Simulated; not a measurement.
# Cr2Fe4O8, r2SCAN: a self-consistent calculation at fixed positions

Program: an electronic-structure code (development build), plane waves with its own PAW datasets. The cell is a known structure type with other elements put in, at an estimated volume. It was generated, and needn't be a real material.

## Input

Lengths are in Å, energies in eV and positions fractional. Keys for the starting density, mixing and convergence are left out.

```yaml
crystal:
  lattice:
    - [0.0, 4.23264575, 4.23264575]
    - [4.23264575, 0.0, 4.23264575]
    - [4.23264575, 4.23264575, 0.0]
  atoms:
    - { symbol: Cr, position: [0.125, 0.125, 0.125] }
    - { symbol: Cr, position: [0.875, 0.875, 0.875] }
    - { symbol: Fe, position: [0.5, 0.5, 0.5] }
    - { symbol: Fe, position: [0.0, 0.5, 0.5] }
    - { symbol: Fe, position: [0.5, 0.5, 0.0] }
    - { symbol: Fe, position: [0.5, 0.0, 0.5] }
    - { symbol: O, position: [0.2605, 0.2605, 0.2605] }
    - { symbol: O, position: [0.2815, 0.7395, 0.7395] }
    - { symbol: O, position: [0.2605, 0.2605, 0.7185] }
    - { symbol: O, position: [0.7395, 0.2815, 0.7395] }
    - { symbol: O, position: [0.7185, 0.2605, 0.2605] }
    - { symbol: O, position: [0.7395, 0.7395, 0.7395] }
    - { symbol: O, position: [0.2605, 0.7185, 0.2605] }
    - { symbol: O, position: [0.7395, 0.7395, 0.2815] }
kpoints:
  mp_grid: { grid: [4, 4, 4], shift: [0.0, 0.0, 0.0] }
magnetization:
  spin_polarized: false
scf:
  occupations: { method: fermi_dirac, width: 0.021 }
  lower_state_search: "off"
hamiltonian:
  pseudopotentials: { kind: paw }
  xc: r2scan
basis:
  ecutwfc: 500
```

## Result

- Free energy: -29251.7784 eV per cell, -2089.4127 eV per atom (its zero depends on the PAW datasets)
- Energy extrapolated to zero smearing: -29251.7604 eV per cell
- Valence electrons: 140
- k-points at the start of the run: 8
- Spin: not polarised

Electrons near each atom are the smooth valence density's integral over a sphere (radii in Å: Cr 1.40, Fe 1.40, O 0.95). The spheres may overlap, only waves up to 11 Å⁻¹ are summed, and the values aren't ionic charges.

| Atom | Electrons |
|---|---|
| Cr 1 | 13.48 |
| Cr 2 | 13.48 |
| Fe 3 | 16.03 |
| Fe 4 | 16.03 |
| Fe 5 | 16.03 |
| Fe 6 | 16.03 |
| O 7 | 5.68 |
| O 8 | 5.68 |
| O 9 | 5.68 |
| O 10 | 5.68 |
| O 11 | 5.68 |
| O 12 | 5.68 |
| O 13 | 5.68 |
| O 14 | 5.68 |

Long-wave Fourier components of the smooth valence density, as its integral over the cell times exp(-iG·r), in electrons:

| h k l | d, Å | Re | Im |
|---|---|---|---|
| 0 0 1 | 4.887 | -15.4 | 0.00 |
| 0 1 0 | 4.887 | -15.4 | 0.00 |
| 1 0 0 | 4.887 | -15.4 | 0.00 |
| 1 1 1 | 4.887 | 15.4 | 0.00 |
| 0 1 -1 | 2.993 | 19.0 | 0.00 |
| 1 0 -1 | 2.993 | 19.0 | 0.00 |
| 1 1 2 | 2.993 | -19.0 | 0.00 |
| 1 -1 0 | 2.993 | 19.0 | 0.00 |
| 1 2 1 | 2.993 | -19.0 | 0.00 |
| 2 1 1 | 2.993 | -19.0 | 0.00 |
| 0 1 2 | 2.552 | -31.4 | 0.00 |
| 0 2 1 | 2.552 | -31.4 | 0.00 |
| 1 0 2 | 2.552 | -31.4 | 0.00 |
| 1 1 -1 | 2.552 | 31.4 | 0.00 |

This state isn't known to be the ground state.
